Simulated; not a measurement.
# Tl2Os2LuSi2, PBEsol: a self-consistent calculation at fixed positions

Program: an electronic-structure code (development build), plane waves with its own PAW datasets. The cell is a stack of two films. It was generated, and needn't be a real material.

## Input

Lengths are in Å, energies in eV and positions fractional. Keys for the starting density, mixing and convergence are left out.

```yaml
crystal:
  lattice:
    - [3.677142, 0.103163, 0.008441]
    - [-0.933241, -3.677827, -0.018633]
    - [0.023369, 0.049269, 10.702197]
  atoms:
    - { symbol: Tl, position: [0.845717, 0.190821, 0.10896] }
    - { symbol: Tl, position: [0.486888, 0.55831, 0.30851] }
    - { symbol: Os, position: [0.848573, 0.299932, 0.906164] }
    - { symbol: Os, position: [0.34617, 0.817826, 0.921407] }
    - { symbol: Lu, position: [0.424766, 0.364837, 0.641105] }
    - { symbol: Si, position: [0.837167, 0.862037, 0.780063] }
    - { symbol: Si, position: [0.810267, 0.841426, 0.491121] }
kpoints:
  mp_grid: { grid: [5, 5, 2], shift: [0.0, 0.5, 0.5] }
magnetization:
  spin_polarized: false
scf:
  occupations: { method: fermi_dirac }
  lower_state_search: "off"
hamiltonian:
  pseudopotentials: { kind: paw }
  xc: pbesol
basis:
  ecutwfc: 420
```

## Result

- Free energy: -60940.7757 eV per cell, -8705.8251 eV per atom (its zero depends on the PAW datasets)
- Energy extrapolated to zero smearing: -60940.6972 eV per cell
- Valence electrons: 91
- k-points at the start of the run: 25
- Spin: not polarised

Electrons near each atom are the smooth valence density's integral over a sphere (radii in Å: Tl 1.40, Os 1.40, Lu 1.40, Si 1.40). The spheres may overlap, only waves up to 11 Å⁻¹ are summed, and the values aren't ionic charges.

| Atom | Electrons |
|---|---|
| Tl 1 | 11.73 |
| Tl 2 | 11.38 |
| Os 3 | 16.05 |
| Os 4 | 15.52 |
| Lu 5 | 23.04 |
| Si 6 | 4.44 |
| Si 7 | 3.29 |

Long-wave Fourier components of the smooth valence density, as its integral over the cell times exp(-iG·r), in electrons:

| h k l | d, Å | Re | Im |
|---|---|---|---|
| 0 0 1 | 10.702 | 13.0 | 18.5 |
| 0 0 2 | 5.351 | 2.51 | 0.10 |
| 0 1 0 | 3.650 | -14.2 | -16.8 |
| 0 0 3 | 3.567 | 16.4 | 24.6 |
| 1 0 0 | 3.539 | -18.6 | 0.30 |
| 0 1 -1 | 3.464 | 4.51 | 4.28 |
| 0 1 1 | 3.445 | 21.7 | -2.16 |
| 1 0 1 | 3.362 | 23.9 | 1.85 |
| 1 0 -1 | 3.358 | 7.85 | 15.8 |
| 0 1 -2 | 3.028 | 28.4 | -4.50 |
| 0 1 2 | 3.003 | -11.4 | 6.14 |
| 1 -1 0 | 2.980 | 2.86 | 7.10 |
| 1 0 2 | 2.954 | 5.10 | 9.36 |
| 1 0 -2 | 2.949 | 10.6 | -5.48 |

This state isn't known to be the ground state.
